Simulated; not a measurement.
# WRh2P2, r2SCAN +U: a self-consistent calculation at fixed positions

Program: an electronic-structure code (development build), plane waves with its own PAW datasets. The cell is a known structure type with other elements put in, at an estimated volume. It was generated, and needn't be a real material.

## Input

Lengths are in Å, energies in eV and positions fractional. Keys for the starting density, mixing and convergence are left out.

```yaml
crystal:
  lattice:
    - [0.0, 3.591587, 0.0]
    - [3.591587, 0.0, 0.0]
    - [1.795793, 1.795793, -6.004164]
  atoms:
    - { symbol: W, position: [0.0, 0.0, 0.0] }
    - { symbol: Rh, position: [0.75, 0.25, 0.5] }
    - { symbol: Rh, position: [0.25, 0.75, 0.5] }
    - { symbol: P, position: [0.36, 0.36, 0.28] }
    - { symbol: P, position: [0.64, 0.64, 0.72] }
kpoints:
  mp_grid: { grid: [5, 5, 3], shift: [0.5, 0.5, 0.5] }
magnetization:
  spin_polarized: false
scf:
  occupations: { method: gaussian, width: 0.0137 }
  lower_state_search: "off"
hamiltonian:
  pseudopotentials: { kind: paw }
  xc: r2scan
  hubbard:
    projectors: all-electron-ortho-atomic
    sites: [{ species: Rh, l: d, u: 3.86, j: 0.7 }]
basis:
  ecutwfc: 500
```

## Result

- Free energy: -24739.1685 eV per cell, -4947.8337 eV per atom (its zero depends on the PAW datasets)
- Energy extrapolated to zero smearing: -24739.1681 eV per cell
- Valence electrons: 58
- k-points at the start of the run: 24
- Spin: not polarised

Electrons near each atom are the smooth valence density's integral over a sphere (radii in Å: W 1.40, Rh 1.40, P 1.39). The spheres may overlap, only waves up to 11 Å⁻¹ are summed, and the values aren't ionic charges.

| Atom | Electrons |
|---|---|
| W 1 | 11.83 |
| Rh 2 | 17.31 |
| Rh 3 | 17.31 |
| P 4 | 5.39 |
| P 5 | 5.39 |

Eigenvalues of the Hubbard occupation matrices (for one spin):

- Rh 2 4d: 0.81 0.83 0.83 0.88 0.91
- Rh 3 4d: 0.81 0.83 0.83 0.88 0.91

Long-wave Fourier components of the smooth valence density, as its integral over the cell times exp(-iG·r), in electrons:

| h k l | d, Å | Re | Im |
|---|---|---|---|
| 0 0 1 | 6.004 | -19.8 | 0.00 |
| 0 1 0 | 3.441 | 5.40 | 0.00 |
| 0 1 1 | 3.441 | 5.40 | 0.00 |
| 1 0 0 | 3.441 | 5.40 | 0.00 |
| 1 0 1 | 3.441 | 5.40 | 0.00 |
| 0 0 2 | 3.002 | 25.8 | 0.00 |
| 0 1 2 | 2.673 | 8.60 | 0.00 |
| 0 1 -1 | 2.673 | 8.59 | 0.00 |
| 1 0 2 | 2.673 | 8.60 | 0.00 |
| 1 0 -1 | 2.673 | 8.59 | 0.00 |
| 1 -1 0 | 2.540 | -10.5 | 0.00 |
| 1 1 1 | 2.540 | -10.5 | 0.00 |
| 1 -1 1 | 2.339 | 21.6 | 0.00 |
| 1 -1 -1 | 2.339 | 21.6 | 0.00 |

This state isn't known to be the ground state.
